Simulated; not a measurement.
# Er2Al3Si2, PBE: a self-consistent calculation at fixed positions

Program: an electronic-structure code (development build), plane waves with its own PAW datasets. The cell is a known structure type with other elements put in, at an estimated volume. It was generated, and needn't be a real material.

## Input

Lengths are in Å, energies in eV and positions fractional. Keys for the starting density, mixing and convergence are left out.

```yaml
crystal:
  lattice:
    - [0.0, 3.98965038, 0.0]
    - [5.05206769, -1.99482519, 0.0]
    - [1.28859403, 0.0, -6.41382279]
  atoms:
    - { symbol: Er, position: [0.6202, 0.2404, 0.677], spin: 3.0 }
    - { symbol: Er, position: [0.3798, 0.7596, 0.323], spin: 3.0 }
    - { symbol: Al, position: [0.3058, 0.6116, 0.8658] }
    - { symbol: Al, position: [0.6942, 0.3884, 0.1342] }
    - { symbol: Al, position: [0.0, 0.0, 0.0] }
    - { symbol: Si, position: [0.0931, 0.1862, 0.3597] }
    - { symbol: Si, position: [0.9069, 0.8138, 0.6403] }
kpoints:
  mp_grid: { grid: [5, 4, 3], shift: [0.5, 0.5, 0.0] }
magnetization:
  spin_polarized: true
scf:
  occupations: { method: fermi_dirac, width: 0.1148 }
hamiltonian:
  pseudopotentials: { kind: paw }
  xc: pbe
basis:
  ecutwfc: 420
```

## Result

- Free energy: -27062.0796 eV per cell, -3866.0114 eV per atom (its zero depends on the PAW datasets)
- Energy extrapolated to zero smearing: -27061.9030 eV per cell
- Valence electrons: 61
- k-points at the start of the run: 30
- Spin: collinear
- Total spin moment of the cell: about 5.1 μB

Electrons near each atom are the smooth valence density's integral over a sphere (radii in Å: Er 1.40, Al 1.40, Si 1.40). The spheres may overlap, only waves up to 11 Å⁻¹ are summed, and the values aren't ionic charges. The spin moments are the program's own, from other spheres that don't overlap.

| Atom | Electrons | Spin moment, μB |
|---|---|---|
| Er 1 | 20.07 | 2.60 |
| Er 2 | 20.07 | 2.60 |
| Al 3 | 2.15 | -0.01 |
| Al 4 | 2.15 | -0.01 |
| Al 5 | 2.10 | -0.01 |
| Si 6 | 3.58 | -0.01 |
| Si 7 | 3.58 | -0.01 |

Long-wave Fourier components of the smooth valence density, as its integral over the cell times exp(-iG·r), in electrons:

| h k l | d, Å | Re | Im |
|---|---|---|---|
| 0 0 1 | 6.414 | -16.4 | 0.00 |
| 0 1 0 | 4.953 | 3.32 | 0.00 |
| 0 1 1 | 4.357 | 24.9 | 0.00 |
| 1 0 0 | 3.701 | -20.5 | 0.00 |
| 1 -1 0 | 3.701 | -20.5 | 0.00 |
| 0 1 -1 | 3.593 | -27.3 | 0.00 |
| 1 0 1 | 3.313 | -10.3 | 0.00 |
| 1 -1 -1 | 3.313 | -10.3 | 0.00 |
| 0 0 2 | 3.207 | -18.4 | 0.00 |
| 1 0 -1 | 3.108 | 26.9 | 0.00 |
| 1 -1 1 | 3.108 | 26.9 | 0.00 |
| 0 1 2 | 2.972 | -22.1 | 0.00 |
| 1 1 0 | 2.544 | 16.5 | 0.00 |
| 1 -2 0 | 2.544 | 16.5 | 0.00 |

This state isn't known to be the ground state. An open f shell has many self-consistent states, and a run often ends in a higher one.
